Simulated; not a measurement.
# Sb2H3, PBE: a self-consistent calculation at fixed positions

Program: an electronic-structure code (development build), plane waves with its own PAW datasets. The cell is a slab in vacuum. It was generated, and needn't be a real material.

## Input

Lengths are in Å, energies in eV and positions fractional. Keys for the starting density, mixing and convergence are left out.

```yaml
crystal:
  lattice:
    - [3.32698, 0.0, 0.0]
    - [1.649175, -2.912313, 0.0]
    - [0.0, 0.0, 18.617565]
  atoms:
    - { symbol: Sb, position: [0.241143, 0.237674, 0.206084] }
    - { symbol: Sb, position: [0.553051, 0.599904, 0.0412] }
    - { symbol: H, position: [0.556339, 0.606067, 0.269246] }
    - { symbol: H, position: [0.892825, 0.921745, 0.398378] }
    - { symbol: H, position: [0.936436, 0.890931, 0.122184] }
kpoints:
  mp_grid: { grid: [6, 6, 1], shift: [0.5, 0.0, 0.0] }
magnetization:
  spin_polarized: false
scf:
  occupations: { method: fermi_dirac }
  lower_state_search: "off"
hamiltonian:
  pseudopotentials: { kind: paw }
  xc: pbe
basis:
  ecutwfc: 420
```

## Result

- Free energy: -13010.6420 eV per cell, -2602.1284 eV per atom (its zero depends on the PAW datasets)
- Energy extrapolated to zero smearing: -13010.5822 eV per cell
- Valence electrons: 33
- k-points at the start of the run: 18
- Spin: not polarised

Electrons near each atom are the smooth valence density's integral over a sphere (radii in Å: Sb 1.40, H 0.66). The spheres may overlap, only waves up to 11 Å⁻¹ are summed, and the values aren't ionic charges.

| Atom | Electrons |
|---|---|
| Sb 1 | 12.90 |
| Sb 2 | 12.89 |
| H 3 | 0.55 |
| H 4 | 0.42 |
| H 5 | 0.54 |

Long-wave Fourier components of the smooth valence density, as its integral over the cell times exp(-iG·r), in electrons:

| h k l | d, Å | Re | Im |
|---|---|---|---|
| 0 0 1 | 18.618 | 18.0 | -20.2 |
| 0 0 2 | 9.309 | -0.31 | -14.0 |
| 0 0 3 | 6.206 | -0.28 | -1.09 |
| 0 0 4 | 4.654 | 10.3 | 0.35 |
| 0 0 5 | 3.724 | 12.6 | -11.9 |
| 0 0 6 | 3.103 | -0.04 | -17.4 |
| 0 1 0 | 2.912 | -5.81 | -2.47 |
| 1 0 0 | 2.895 | -7.17 | -4.95 |
| 1 1 0 | 2.883 | -2.74 | -7.60 |
| 0 1 1 | 2.877 | -12.5 | 3.55 |
| 0 1 -1 | 2.877 | -0.38 | 1.54 |
| 1 0 1 | 2.861 | -14.3 | 1.77 |
| 1 0 -1 | 2.861 | -0.60 | -1.28 |
| 1 1 1 | 2.849 | -0.33 | -0.76 |

This state isn't known to be the ground state.
